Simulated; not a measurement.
# K2Te2Mn2, a composed functional: a self-consistent calculation at fixed positions

Program: an electronic-structure code (development build), plane waves with its own PAW datasets. The cell is a known structure type with other elements put in, at an estimated volume. It was generated, and needn't be a real material.

## Input

Lengths are in Å, energies in eV and positions fractional. Keys for the starting density, mixing and convergence are left out.

```yaml
crystal:
  lattice:
    - [4.795424, 0.0, 0.0]
    - [0.0, 4.795424, 0.0]
    - [0.0, 0.0, 8.412969]
  atoms:
    - { symbol: K, position: [0.0, 0.5, 0.656] }
    - { symbol: K, position: [0.5, 0.0, 0.344] }
    - { symbol: Te, position: [0.0, 0.5, 0.196] }
    - { symbol: Te, position: [0.5, 0.0, 0.804] }
    - { symbol: Mn, position: [0.0, 0.0, 0.0] }
    - { symbol: Mn, position: [0.5, 0.5, 0.0] }
kpoints:
  mp_grid: { grid: [4, 4, 2], shift: [0.5, 0.5, 0.5] }
magnetization:
  spin_polarized: false
scf:
  occupations: { method: fermi_dirac, width: 0.0105 }
  lower_state_search: "off"
hamiltonian:
  pseudopotentials: { kind: paw }
  xc: { exchange: rpw86, correlation: pbe }
basis:
  ecutwfc: 420
```

## Result

- Free energy: -25018.6106 eV per cell, -4169.7684 eV per atom (its zero depends on the PAW datasets)
- Energy extrapolated to zero smearing: -25018.6055 eV per cell
- Valence electrons: 80
- k-points at the start of the run: 3
- Spin: not polarised

Electrons near each atom are the smooth valence density's integral over a sphere (radii in Å: K 1.40, Te 1.40, Mn 1.40). The spheres may overlap, only waves up to 11 Å⁻¹ are summed, and the values aren't ionic charges.

| Atom | Electrons |
|---|---|
| K 1 | 7.83 |
| K 2 | 7.83 |
| Te 3 | 14.07 |
| Te 4 | 14.07 |
| Mn 5 | 14.01 |
| Mn 6 | 14.01 |

Long-wave Fourier components of the smooth valence density, as its integral over the cell times exp(-iG·r), in electrons:

| h k l | d, Å | Re | Im |
|---|---|---|---|
| 0 0 1 | 8.413 | 29.4 | 0.00 |
| 0 0 2 | 4.207 | 0.87 | 0.00 |
| 0 1 1 | 4.166 | 0.00 | 11.8 |
| 0 1 -1 | 4.166 | 0.00 | -11.8 |
| 1 0 1 | 4.166 | 0.00 | -11.8 |
| 1 0 -1 | 4.166 | 0.00 | 11.8 |
| 1 1 0 | 3.391 | -9.66 | 0.00 |
| 1 -1 0 | 3.391 | -9.66 | 0.00 |
| 0 1 2 | 3.162 | 0.00 | 21.9 |
| 0 1 -2 | 3.162 | 0.00 | -21.9 |
| 1 0 2 | 3.162 | 0.00 | -21.9 |
| 1 0 -2 | 3.162 | 0.00 | 21.9 |
| 1 1 1 | 3.145 | 20.8 | 0.00 |
| 1 1 -1 | 3.145 | 20.8 | 0.00 |

This state isn't known to be the ground state.
